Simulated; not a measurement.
# Ru2Te6, r2SCAN0: a self-consistent calculation at fixed positions

Program: an electronic-structure code (development build), plane waves with its own PAW datasets. The cell is a known structure type with other elements put in, at an estimated volume. It was generated, and needn't be a real material.

## Input

Lengths are in Å, energies in eV and positions fractional. Keys for the starting density, mixing and convergence are left out.

```yaml
crystal:
  lattice:
    - [0.0, -3.739862, 5.492071]
    - [3.051108, -2.162695, -5.492071]
    - [4.183875, 2.162695, 5.492071]
  atoms:
    - { symbol: Ru, position: [0.0, 0.0, 0.0] }
    - { symbol: Ru, position: [0.5, 0.5, 0.5] }
    - { symbol: Te, position: [0.4, 0.9, 0.75] }
    - { symbol: Te, position: [0.1, 0.25, 0.75] }
    - { symbol: Te, position: [0.75, 0.6, 0.75] }
    - { symbol: Te, position: [0.6, 0.1, 0.25] }
    - { symbol: Te, position: [0.9, 0.75, 0.25] }
    - { symbol: Te, position: [0.25, 0.4, 0.25] }
kpoints:
  mp_grid: { grid: [2, 2, 2], shift: [0, 0, 0] }
magnetization:
  spin_polarized: false
scf:
  occupations: { method: gaussian, width: 0.1822 }
hamiltonian:
  pseudopotentials: { kind: paw }
  xc: r2scan0
basis:
  ecutwfc: 500
```

## Result

The hybrid ran on the mesh above. Its free energy and density were then corrected to a 4×4×3 mesh, by adding the change that an r2SCAN run showed between the two meshes.

- Free energy: -53745.6294 eV per cell, -6718.2037 eV per atom (its zero depends on the PAW datasets)
- Valence electrons: 128
- k-points at the start of the run: 4
- Spin: not polarised

Electrons near each atom are the smooth valence density's integral over a sphere (radii in Å: Ru 1.40, Te 1.40). The spheres may overlap, only waves up to 11 Å⁻¹ are summed, and the values aren't ionic charges.

| Atom | Electrons |
|---|---|
| Ru 1 | 15.25 |
| Ru 2 | 15.25 |
| Te 3 | 13.98 |
| Te 4 | 13.98 |
| Te 5 | 13.98 |
| Te 6 | 13.98 |
| Te 7 | 13.98 |
| Te 8 | 13.98 |

Long-wave Fourier components of the smooth valence density, as its integral over the cell times exp(-iG·r), in electrons:

| h k l | d, Å | Re | Im |
|---|---|---|---|
| 1 0 1 | 4.879 | 30.4 | 0.00 |
| 1 -1 0 | 4.879 | 30.4 | 0.00 |
| 0 1 -1 | 4.879 | 30.4 | 0.00 |
| 0 1 1 | 3.593 | 18.7 | 0.00 |
| 1 0 -1 | 3.593 | 18.7 | 0.00 |
| 1 -1 2 | 3.593 | 18.7 | 0.00 |
| 2 -1 1 | 3.322 | -8.97 | 0.00 |
| 1 1 0 | 3.322 | -8.97 | 0.00 |
| 1 -2 1 | 3.322 | -8.97 | 0.00 |
| 0 0 2 | 3.067 | -37.5 | 0.00 |
| 1 1 -1 | 2.921 | -46.7 | 0.00 |
| 2 -1 0 | 2.921 | 46.7 | 0.00 |
| 2 -1 2 | 2.921 | -46.7 | 0.00 |
| 1 1 1 | 2.921 | 46.7 | 0.00 |

This state isn't known to be the ground state.
